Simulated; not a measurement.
# Cu2O6P2H4, PBE: a self-consistent calculation at fixed positions

Program: an electronic-structure code (development build), plane waves with its own PAW datasets. The cell is a known structure type with other elements put in, then strained and with its atoms displaced. It was generated, and needn't be a real material.

## Input

Lengths are in Å, energies in eV and positions fractional. Keys for the starting density, mixing and convergence are left out.

```yaml
crystal:
  lattice:
    - [3.330346, -0.07123, 0.063487]
    - [-0.129862, 6.415612, 0.1013]
    - [-1.377359, 0.153401, 7.454022]
  atoms:
    - { symbol: Cu, position: [0.495713, 0.491496, 0.505842] }
    - { symbol: Cu, position: [0.497481, 0.982394, 0.487997] }
    - { symbol: O, position: [0.082635, 0.739013, 0.438504] }
    - { symbol: O, position: [0.899993, 0.255825, 0.564242] }
    - { symbol: O, position: [0.41261, 0.44147, 0.210137] }
    - { symbol: O, position: [0.590658, 0.92412, 0.766845] }
    - { symbol: O, position: [0.585417, 0.553974, 0.767413] }
    - { symbol: O, position: [0.430939, 0.046601, 0.233396] }
    - { symbol: P, position: [0.40135, 0.242651, 0.149327] }
    - { symbol: P, position: [0.590245, 0.747736, 0.85115] }
    - { symbol: H, position: [0.412211, 0.245485, 0.0004] }
    - { symbol: H, position: [0.595326, 0.769791, 0.010957] }
    - { symbol: H, position: [0.055344, 0.753441, 0.302247] }
    - { symbol: H, position: [0.961034, 0.271224, 0.676141] }
kpoints:
  mp_grid: { grid: [6, 3, 3], shift: [0.5, 0.0, 0.0] }
magnetization:
  spin_polarized: false
scf:
  occupations: { method: fermi_dirac }
  lower_state_search: "off"
hamiltonian:
  pseudopotentials: { kind: paw }
  xc: pbe
basis:
  ecutwfc: 420
```

## Result

- Free energy: -18219.1403 eV per cell, -1301.3672 eV per atom (its zero depends on the PAW datasets)
- Energy extrapolated to zero smearing: -18219.0256 eV per cell
- Valence electrons: 88
- k-points at the start of the run: 27
- Spin: not polarised

Electrons near each atom are the smooth valence density's integral over a sphere (radii in Å: Cu 1.40, O 0.95, P 1.39, H 0.66). The spheres may overlap, only waves up to 11 Å⁻¹ are summed, and the values aren't ionic charges.

| Atom | Electrons |
|---|---|
| Cu 1 | 18.44 |
| Cu 2 | 18.56 |
| O 3 | 5.74 |
| O 4 | 5.91 |
| O 5 | 6.00 |
| O 6 | 6.17 |
| O 7 | 5.97 |
| O 8 | 6.02 |
| P 9 | 9.29 |
| P 10 | 9.61 |
| H 11 | 1.00 |
| H 12 | 0.90 |
| H 13 | 0.93 |
| H 14 | 1.43 |

Long-wave Fourier components of the smooth valence density, as its integral over the cell times exp(-iG·r), in electrons:

| h k l | d, Å | Re | Im |
|---|---|---|---|
| 0 0 1 | 7.476 | -37.5 | -0.56 |
| 0 1 0 | 6.409 | -0.73 | 1.77 |
| 0 1 1 | 4.947 | -6.88 | -3.68 |
| 0 1 -1 | 4.788 | 6.93 | 1.51 |
| 0 0 2 | 3.738 | 18.9 | -0.45 |
| 1 0 0 | 3.285 | -42.0 | 0.24 |
| 0 1 2 | 3.276 | -14.2 | 4.23 |
| 1 0 -1 | 3.205 | 29.9 | -0.73 |
| 0 2 0 | 3.204 | 27.7 | 6.09 |
| 0 1 -2 | 3.183 | 12.4 | -4.32 |
| 0 2 1 | 2.981 | -22.0 | -5.38 |
| 1 -1 0 | 2.966 | 0.16 | 1.67 |
| 1 -1 -1 | 2.924 | 18.1 | -3.22 |
| 0 2 -1 | 2.910 | -20.3 | -2.46 |

This state isn't known to be the ground state.
